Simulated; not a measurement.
# As4KClN6, r2SCAN: a self-consistent calculation at fixed positions

Program: an electronic-structure code (development build), plane waves with its own PAW datasets. The cell is a known structure type with other elements put in, at an estimated volume. It was generated, and needn't be a real material.

## Input

Lengths are in Å, energies in eV and positions fractional. Keys for the starting density, mixing and convergence are left out.

```yaml
crystal:
  lattice:
    - [5.262474, 0.0, 0.0]
    - [-2.631237, 4.55744, 0.0]
    - [0.0, 0.0, 8.910505]
  atoms:
    - { symbol: As, position: [0.33333, 0.66667, 0.29528] }
    - { symbol: As, position: [0.66667, 0.33333, 0.29528] }
    - { symbol: As, position: [0.33333, 0.66667, 0.70472] }
    - { symbol: As, position: [0.66667, 0.33333, 0.70472] }
    - { symbol: K, position: [0.0, 0.0, 0.0] }
    - { symbol: Cl, position: [0.0, 0.0, 0.5] }
    - { symbol: "N", position: [0.5, 0.5, 0.1861] }
    - { symbol: "N", position: [0.0, 0.5, 0.1861] }
    - { symbol: "N", position: [0.5, 0.0, 0.1861] }
    - { symbol: "N", position: [0.5, 0.5, 0.8139] }
    - { symbol: "N", position: [0.5, 0.0, 0.8139] }
    - { symbol: "N", position: [0.0, 0.5, 0.8139] }
kpoints:
  mp_grid: { grid: [4, 4, 2], shift: [0.0, 0.0, 0.5] }
magnetization:
  spin_polarized: false
scf:
  occupations: { method: fermi_dirac }
  lower_state_search: "off"
hamiltonian:
  pseudopotentials: { kind: paw }
  xc: r2scan
basis:
  ecutwfc: 500
```

## Result

- Free energy: -24385.0199 eV per cell, -2032.0850 eV per atom (its zero depends on the PAW datasets)
- Energy extrapolated to zero smearing: -24384.9207 eV per cell
- Valence electrons: 106
- k-points at the start of the run: 4
- Spin: not polarised

Electrons near each atom are the smooth valence density's integral over a sphere (radii in Å: As 1.40, K 1.40, Cl 1.28, N 1.02). The spheres may overlap, only waves up to 11 Å⁻¹ are summed, and the values aren't ionic charges.

| Atom | Electrons |
|---|---|
| As 1 | 15.12 |
| As 2 | 15.12 |
| As 3 | 15.12 |
| As 4 | 15.12 |
| K 5 | 7.79 |
| Cl 6 | 6.13 |
| N 7 | 4.91 |
| N 8 | 4.91 |
| N 9 | 4.91 |
| N 10 | 4.91 |
| N 11 | 4.91 |
| N 12 | 4.91 |

Long-wave Fourier components of the smooth valence density, as its integral over the cell times exp(-iG·r), in electrons:

| h k l | d, Å | Re | Im |
|---|---|---|---|
| 0 0 1 | 8.911 | -2.79 | 0.00 |
| 0 1 0 | 4.557 | -20.8 | 0.00 |
| 1 0 0 | 4.557 | -20.8 | 0.00 |
| 1 -1 0 | 4.557 | -20.8 | 0.00 |
| 0 0 2 | 4.455 | -46.0 | 0.00 |
| 0 1 1 | 4.058 | 4.76 | 0.00 |
| 0 1 -1 | 4.058 | 4.76 | 0.00 |
| 1 0 1 | 4.058 | 4.76 | 0.00 |
| 1 0 -1 | 4.058 | 4.76 | 0.00 |
| 1 -1 1 | 4.058 | 4.76 | 0.00 |
| 1 -1 -1 | 4.058 | 4.76 | 0.00 |
| 0 1 2 | 3.186 | 31.3 | 0.00 |
| 0 1 -2 | 3.186 | 31.3 | 0.00 |
| 1 0 2 | 3.186 | 31.3 | 0.00 |

This state isn't known to be the ground state.
